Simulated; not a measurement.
# CuO2Ca2I2KF3Co, PBEsol: a self-consistent calculation at fixed positions

Program: an electronic-structure code (development build), plane waves with its own PAW datasets. The cell is a stack of two films. It was generated, and needn't be a real material.

## Input

Lengths are in Å, energies in eV and positions fractional. Keys for the starting density, mixing and convergence are left out.

```yaml
crystal:
  lattice:
    - [4.067859, 0.019453, -0.010363]
    - [-0.019453, -4.154446, 0.055391]
    - [-0.034386, -0.183799, 13.95048]
  atoms:
    - { symbol: Cu, position: [0.936776, 0.304384, 0.331646], spin: 1.0 }
    - { symbol: O, position: [0.938042, 0.779626, 0.338298] }
    - { symbol: O, position: [0.434446, 0.289376, 0.340496] }
    - { symbol: Ca, position: [0.463072, 0.745772, 0.452754] }
    - { symbol: Ca, position: [0.463366, 0.796493, 0.209709] }
    - { symbol: I, position: [0.973752, 0.263089, 0.097222] }
    - { symbol: I, position: [0.956083, 0.278301, 0.564663] }
    - { symbol: K, position: [0.143615, 0.715053, 0.914471] }
    - { symbol: F, position: [0.093805, 0.189692, 0.745831] }
    - { symbol: F, position: [0.614878, 0.212545, 0.922329] }
    - { symbol: F, position: [0.639683, 0.682948, 0.77026] }
    - { symbol: Co, position: [0.621262, 0.193065, 0.767493], spin: 3.0 }
kpoints:
  mp_grid: { grid: [5, 4, 2], shift: [0.5, 0.5, 0.0] }
magnetization:
  spin_polarized: true
scf:
  occupations: { method: gaussian, width: 0.2868 }
hamiltonian:
  pseudopotentials: { kind: paw }
  xc: pbesol
basis:
  ecutwfc: 420
```

## Result

- Free energy: -35179.7943 eV per cell, -2931.6495 eV per atom (its zero depends on the PAW datasets)
- Energy extrapolated to zero smearing: -35179.6737 eV per cell
- Valence electrons: 132
- k-points at the start of the run: 20
- Spin: collinear
- Total spin moment of the cell: about 3.0 μB

Electrons near each atom are the smooth valence density's integral over a sphere (radii in Å: Cu 1.40, O 0.95, Ca 1.40, I 1.40, K 1.40, F 0.96, Co 1.39). The spheres may overlap, only waves up to 11 Å⁻¹ are summed, and the values aren't ionic charges. The spin moments are the program's own, from other spheres that don't overlap.

| Atom | Electrons | Spin moment, μB |
|---|---|---|
| Cu 1 | 18.65 | -0.01 |
| O 2 | 5.55 | 0.00 |
| O 3 | 5.55 | 0.00 |
| Ca 4 | 8.39 | 0.00 |
| Ca 5 | 8.32 | 0.00 |
| I 6 | 15.15 | 0.00 |
| I 7 | 15.14 | 0.02 |
| K 8 | 7.83 | 0.00 |
| F 9 | 6.68 | 0.11 |
| F 10 | 6.64 | 0.07 |
| F 11 | 6.67 | 0.10 |
| Co 12 | 16.16 | 2.49 |

Long-wave Fourier components of the smooth valence density, as its integral over the cell times exp(-iG·r), in electrons:

| h k l | d, Å | Re | Im |
|---|---|---|---|
| 0 0 1 | 13.947 | -7.87 | -3.31 |
| 0 0 2 | 6.973 | -20.1 | 18.4 |
| 0 0 3 | 4.649 | 3.48 | -14.3 |
| 0 1 0 | 4.153 | -2.52 | -39.9 |
| 1 0 0 | 4.068 | 16.4 | 18.6 |
| 0 1 1 | 4.010 | 10.6 | 10.3 |
| 0 1 -1 | 3.952 | -0.66 | -4.46 |
| 1 0 -1 | 3.910 | 0.96 | 13.7 |
| 1 0 1 | 3.900 | -13.0 | -18.0 |
| 0 1 2 | 3.611 | -11.5 | 4.36 |
| 0 1 -2 | 3.527 | 1.42 | 10.3 |
| 1 0 -2 | 3.521 | 15.0 | 0.73 |
| 1 0 2 | 3.506 | 8.07 | -21.1 |
| 0 0 4 | 3.487 | 0.73 | -26.4 |

This state isn't known to be the ground state.
